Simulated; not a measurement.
# PbSe, r2SCAN: a self-consistent calculation at fixed positions

Program: an electronic-structure code (development build), plane waves with its own PAW datasets. The cell matches entry 9011360 of the Crystallography Open Database, at 0.986 times its volume per atom.

## Input

Lengths are in Å, energies in eV and positions fractional. Keys for the starting density, mixing and convergence are left out.

```yaml
crystal:
  lattice:
    - [0.0, 3.04610078, 3.04610078]
    - [3.04610078, 0.0, 3.04610078]
    - [3.04610078, 3.04610078, 0.0]
  atoms:
    - { symbol: Pb, position: [0.0, 0.0, 0.0] }
    - { symbol: Se, position: [0.5, 0.5, 0.5] }
kpoints:
  mp_grid: { grid: [5, 5, 5], shift: [0.0, 0.0, 0.0] }
magnetization:
  spin_polarized: false
scf:
  occupations: { method: fermi_dirac, width: 0.1418 }
  lower_state_search: "off"
hamiltonian:
  pseudopotentials: { kind: paw }
  xc: r2scan
basis:
  ecutwfc: 500
```

## Result

- Free energy: -17400.3249 eV per cell, -8700.1625 eV per atom (its zero depends on the PAW datasets)
- Energy extrapolated to zero smearing: -17400.3237 eV per cell
- Valence electrons: 30
- k-points at the start of the run: 10
- Spin: not polarised

Electrons near each atom are the smooth valence density's integral over a sphere (radii in Å: Pb 1.40, Se 1.40). The spheres may overlap, only waves up to 11 Å⁻¹ are summed, and the values aren't ionic charges.

| Atom | Electrons |
|---|---|
| Pb 1 | 11.86 |
| Se 2 | 15.00 |

Long-wave Fourier components of the smooth valence density, as its integral over the cell times exp(-iG·r), in electrons:

| h k l | d, Å | Re | Im |
|---|---|---|---|
| 0 0 1 | 3.517 | -3.39 | 0.00 |
| 0 1 0 | 3.517 | -3.39 | 0.00 |
| 1 0 0 | 3.517 | -3.39 | 0.00 |
| 1 1 1 | 3.517 | -3.39 | 0.00 |
| 0 1 1 | 3.046 | 18.6 | 0.00 |
| 1 0 1 | 3.046 | 18.6 | 0.00 |
| 1 1 0 | 3.046 | 18.6 | 0.00 |
| 0 1 -1 | 2.154 | 13.2 | 0.00 |
| 1 0 -1 | 2.154 | 13.2 | 0.00 |
| 1 1 2 | 2.154 | 13.2 | 0.00 |
| 1 2 1 | 2.154 | 13.2 | 0.00 |
| 1 -1 0 | 2.154 | 13.2 | 0.00 |
| 2 1 1 | 2.154 | 13.2 | 0.00 |
| 0 1 2 | 1.837 | -3.39 | 0.00 |

This state isn't known to be the ground state.
